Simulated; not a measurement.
# Cl4Be2, revPBE: a self-consistent calculation at fixed positions

Program: an electronic-structure code (development build), plane waves with its own PAW datasets. The cell is a known structure type with other elements put in, then strained and with its atoms displaced. It was generated, and needn't be a real material.

## Input

Lengths are in Å, energies in eV and positions fractional. Keys for the starting density, mixing and convergence are left out.

```yaml
crystal:
  lattice:
    - [-0.014725, -0.003698, 5.338251]
    - [5.322569, 0.025456, -0.014795]
    - [2.692428, 5.030444, -2.679994]
  atoms:
    - { symbol: Cl, position: [0.1342, 0.103953, 0.243216] }
    - { symbol: Cl, position: [0.85996, 0.927578, 0.757672] }
    - { symbol: Cl, position: [0.381882, 0.346349, 0.774692] }
    - { symbol: Cl, position: [0.611723, 0.681962, 0.236247] }
    - { symbol: Be, position: [0.261902, 0.991869, 0.014025] }
    - { symbol: Be, position: [0.751109, 0.00528, 0.995038] }
kpoints:
  mp_grid: { grid: [4, 4, 4], shift: [0.0, 0.5, 0.5] }
magnetization:
  spin_polarized: false
scf:
  occupations: { method: fermi_dirac }
  lower_state_search: "off"
hamiltonian:
  pseudopotentials: { kind: paw }
  xc: revpbe
basis:
  ecutwfc: 420
```

## Result

- Free energy: -4523.9445 eV per cell, -753.9908 eV per atom (its zero depends on the PAW datasets)
- Energy extrapolated to zero smearing: -4523.9445 eV per cell
- Valence electrons: 32
- k-points at the start of the run: 32
- Spin: not polarised

Electrons near each atom are the smooth valence density's integral over a sphere (radii in Å: Cl 1.28, Be 1.31). The spheres may overlap, only waves up to 11 Å⁻¹ are summed, and the values aren't ionic charges.

| Atom | Electrons |
|---|---|
| Cl 1 | 6.25 |
| Cl 2 | 6.28 |
| Cl 3 | 6.26 |
| Cl 4 | 6.30 |
| Be 5 | 2.19 |
| Be 6 | 2.15 |

Long-wave Fourier components of the smooth valence density, as its integral over the cell times exp(-iG·r), in electrons:

| h k l | d, Å | Re | Im |
|---|---|---|---|
| 0 0 1 | 5.016 | 4.14 | -0.10 |
| 0 1 1 | 4.720 | 5.42 | -0.61 |
| 1 0 -1 | 4.715 | 0.51 | -0.23 |
| 1 0 0 | 4.710 | -1.13 | -0.06 |
| 0 1 0 | 4.683 | 5.83 | -0.45 |
| 1 -1 -1 | 3.780 | 1.21 | 0.10 |
| 1 1 0 | 3.759 | -0.46 | 0.01 |
| 1 -1 -2 | 3.030 | -13.4 | -2.07 |
| 1 1 1 | 3.016 | -14.0 | 1.29 |
| 1 -1 0 | 3.007 | 13.2 | 1.52 |
| 1 1 -1 | 2.999 | 13.7 | -0.76 |
| 0 1 2 | 2.844 | -0.74 | -0.10 |
| 1 0 -2 | 2.836 | 0.03 | 0.18 |
| 1 0 1 | 2.832 | -1.18 | -0.08 |

This state isn't known to be the ground state.
